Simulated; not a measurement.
# Si2P, r2SCAN: a self-consistent calculation at fixed positions

Program: an electronic-structure code (development build), plane waves with its own PAW datasets. The cell is a known structure type with other elements put in, at an estimated volume, with no exact symmetry. It was generated, and needn't be a real material.

## Input

Lengths are in Å, energies in eV and positions fractional. Keys for the starting density, mixing and convergence are left out.

```yaml
crystal:
  lattice:
    - [-0.0172311, 3.32748283, 0.01057982]
    - [3.20699241, -0.01714323, 0.01556777]
    - [1.57577668, 1.64225203, -4.02211754]
  atoms:
    - { symbol: Si, position: [0.357348, 0.339595, 0.325385] }
    - { symbol: Si, position: [0.670793, 0.655539, 0.664788] }
    - { symbol: P, position: [0.026171, 0.032905, 0.958895] }
kpoints:
  mp_grid: { grid: [6, 6, 5], shift: [0.5, 0.0, 0.5] }
magnetization:
  spin_polarized: false
scf:
  occupations: { method: fermi_dirac, width: 0.0128 }
  lower_state_search: "off"
hamiltonian:
  pseudopotentials: { kind: paw }
  xc: r2scan
basis:
  ecutwfc: 500
```

## Result

- Free energy: -2035.1022 eV per cell, -678.3674 eV per atom (its zero depends on the PAW datasets)
- Energy extrapolated to zero smearing: -2035.1018 eV per cell
- Valence electrons: 13
- k-points at the start of the run: 90
- Spin: not polarised

Electrons near each atom are the smooth valence density's integral over a sphere (radii in Å: Si 1.40, P 1.39). The spheres may overlap, only waves up to 11 Å⁻¹ are summed, and the values aren't ionic charges.

| Atom | Electrons |
|---|---|
| Si 1 | 3.33 |
| Si 2 | 3.41 |
| P 3 | 4.63 |

Long-wave Fourier components of the smooth valence density, as its integral over the cell times exp(-iG·r), in electrons:

| h k l | d, Å | Re | Im |
|---|---|---|---|
| 0 0 1 | 4.035 | 0.84 | 0.67 |
| 1 0 0 | 3.083 | 0.60 | -0.19 |
| 1 0 1 | 3.069 | 0.83 | 0.23 |
| 0 1 0 | 2.990 | 0.58 | -0.38 |
| 0 1 1 | 2.970 | 0.78 | 0.04 |
| 1 -1 0 | 2.321 | 1.36 | -0.03 |
| 1 1 1 | 2.297 | 1.24 | -0.10 |
| 1 0 -1 | 2.099 | 0.54 | -0.20 |
| 1 0 2 | 2.085 | 0.49 | 0.15 |
| 0 1 -1 | 2.071 | 0.44 | -0.17 |
| 0 1 2 | 2.051 | 0.40 | 0.12 |
| 0 0 2 | 2.018 | 0.31 | 0.17 |
| 1 -1 1 | 2.014 | 0.29 | 0.10 |
| 1 -1 -1 | 2.010 | 0.30 | -0.07 |

This state isn't known to be the ground state.
